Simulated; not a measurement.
# Br4S4, PBE: a self-consistent calculation at fixed positions

Program: an electronic-structure code (development build), plane waves with its own PAW datasets. The cell is a known structure type with other elements put in, at an estimated volume, with no exact symmetry. It was generated, and needn't be a real material.

## Input

Lengths are in Å, energies in eV and positions fractional. Keys for the starting density, mixing and convergence are left out.

```yaml
crystal:
  lattice:
    - [-13.64717093, 0.09812276, -0.06788437]
    - [0.03788451, -3.3425825, 2.58670608]
    - [-0.01149, 3.39415452, 2.65345059]
  atoms:
    - { symbol: Br, position: [0.857999, 0.99228, 0.026276] }
    - { symbol: Br, position: [0.164538, 0.030779, 0.948784] }
    - { symbol: Br, position: [0.654047, 0.510196, 0.581194] }
    - { symbol: Br, position: [0.331545, 0.591378, 0.463003] }
    - { symbol: S, position: [0.95086, 0.170923, 0.436939] }
    - { symbol: S, position: [0.05418, 0.406712, 0.154253] }
    - { symbol: S, position: [0.532436, 0.644487, 0.893205] }
    - { symbol: S, position: [0.445643, 0.933478, 0.727767] }
kpoints:
  mp_grid: { grid: [2, 5, 4], shift: [0.5, 0.5, 0.5] }
magnetization:
  spin_polarized: false
scf:
  occupations: { method: fermi_dirac }
  lower_state_search: "off"
hamiltonian:
  pseudopotentials: { kind: paw }
  xc: pbe
basis:
  ecutwfc: 420
```

## Result

- Free energy: -14740.0451 eV per cell, -1842.5056 eV per atom (its zero depends on the PAW datasets)
- Energy extrapolated to zero smearing: -14740.0449 eV per cell
- Valence electrons: 52
- k-points at the start of the run: 20
- Spin: not polarised

Electrons near each atom are the smooth valence density's integral over a sphere (radii in Å: Br 1.40, S 1.32). The spheres may overlap, only waves up to 11 Å⁻¹ are summed, and the values aren't ionic charges.

| Atom | Electrons |
|---|---|
| Br 1 | 6.14 |
| Br 2 | 6.05 |
| Br 3 | 6.16 |
| Br 4 | 6.08 |
| S 5 | 5.27 |
| S 6 | 5.21 |
| S 7 | 5.58 |
| S 8 | 5.47 |

Long-wave Fourier components of the smooth valence density, as its integral over the cell times exp(-iG·r), in electrons:

| h k l | d, Å | Re | Im |
|---|---|---|---|
| 1 0 0 | 13.646 | 0.42 | -1.81 |
| 2 0 0 | 6.823 | 7.39 | 1.02 |
| 3 0 0 | 4.548 | -0.47 | 1.81 |
| 0 0 1 | 4.176 | 1.49 | 3.24 |
| 0 1 0 | 4.096 | 0.40 | 1.14 |
| 1 0 1 | 3.994 | 4.36 | -10.6 |
| 1 0 -1 | 3.992 | 5.74 | 9.59 |
| 1 -1 0 | 3.942 | 5.32 | 9.79 |
| 1 1 0 | 3.905 | 7.48 | -11.1 |
| 2 0 1 | 3.563 | 3.24 | -2.84 |
| 2 0 -1 | 3.560 | -0.32 | -4.12 |
| 2 -1 0 | 3.538 | 1.50 | 7.24 |
| 2 1 0 | 3.486 | -1.39 | 4.93 |
| 4 0 0 | 3.411 | -4.90 | 1.41 |

This state isn't known to be the ground state.
